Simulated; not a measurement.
# Ni4Sb8, r2SCAN: a self-consistent calculation at fixed positions

Program: an electronic-structure code (development build), plane waves with its own PAW datasets. The cell is a slab in vacuum. It was generated, and needn't be a real material.

## Input

Lengths are in Å, energies in eV and positions fractional. Keys for the starting density, mixing and convergence are left out.

```yaml
crystal:
  lattice:
    - [6.054286, 0.0, 0.0]
    - [0.038941, -3.243325, 0.0]
    - [0.0, 0.0, 22.332076]
  atoms:
    - { symbol: Ni, position: [0.995144, 0.993722, 0.175422] }
    - { symbol: Ni, position: [0.98969, 0.016285, 0.469806] }
    - { symbol: Ni, position: [0.497101, 0.537575, 0.020884] }
    - { symbol: Ni, position: [0.494251, 0.559634, 0.320666] }
    - { symbol: Sb, position: [0.187503, 0.008342, 0.278596] }
    - { symbol: Sb, position: [0.134307, 0.056754, 0.580755] }
    - { symbol: Sb, position: [0.822131, 0.006116, 0.057866] }
    - { symbol: Sb, position: [0.822271, 0.034432, 0.367368] }
    - { symbol: Sb, position: [0.655835, 0.52606, 0.217323] }
    - { symbol: Sb, position: [0.679773, 0.56186, 0.511175] }
    - { symbol: Sb, position: [0.33441, 0.529868, 0.12381] }
    - { symbol: Sb, position: [0.328869, 0.477445, 0.428988] }
kpoints:
  mp_grid: { grid: [3, 6, 1], shift: [0.5, 0.0, 0.0] }
magnetization:
  spin_polarized: false
scf:
  occupations: { method: methfessel_paxton, width: 0.0125 }
  lower_state_search: "off"
hamiltonian:
  pseudopotentials: { kind: paw }
  xc: r2scan
basis:
  ecutwfc: 500
```

## Result

- Free energy: -75371.0581 eV per cell, -6280.9215 eV per atom (its zero depends on the PAW datasets)
- Energy extrapolated to zero smearing: -75371.0580 eV per cell
- Valence electrons: 192
- k-points at the start of the run: 10
- Spin: not polarised

Electrons near each atom are the smooth valence density's integral over a sphere (radii in Å: Ni 1.38, Sb 1.40). The spheres may overlap, only waves up to 11 Å⁻¹ are summed, and the values aren't ionic charges.

| Atom | Electrons |
|---|---|
| Ni 1 | 17.43 |
| Ni 2 | 17.69 |
| Ni 3 | 17.32 |
| Ni 4 | 17.69 |
| Sb 5 | 13.11 |
| Sb 6 | 12.91 |
| Sb 7 | 12.98 |
| Sb 8 | 13.09 |
| Sb 9 | 13.10 |
| Sb 10 | 13.06 |
| Sb 11 | 13.05 |
| Sb 12 | 13.09 |

Long-wave Fourier components of the smooth valence density, as its integral over the cell times exp(-iG·r), in electrons:

| h k l | d, Å | Re | Im |
|---|---|---|---|
| 0 0 1 | 22.332 | -25.7 | -91.7 |
| 0 0 2 | 11.166 | 25.5 | -11.9 |
| 0 0 3 | 7.444 | -8.98 | -13.0 |
| 1 0 0 | 6.054 | -0.47 | 2.27 |
| 1 0 1 | 5.843 | -17.3 | 11.7 |
| 1 0 -1 | 5.843 | -22.6 | -0.56 |
| 0 0 4 | 5.583 | 16.3 | -14.2 |
| 1 0 2 | 5.322 | -2.79 | -5.35 |
| 1 0 -2 | 5.322 | 4.44 | 22.4 |
| 1 0 3 | 4.697 | -30.1 | 3.21 |
| 1 0 -3 | 4.697 | -43.4 | -4.33 |
| 0 0 5 | 4.466 | 3.30 | -7.19 |
| 1 0 4 | 4.104 | -8.76 | 40.3 |
| 1 0 -4 | 4.104 | -10.8 | -9.91 |

This state isn't known to be the ground state.
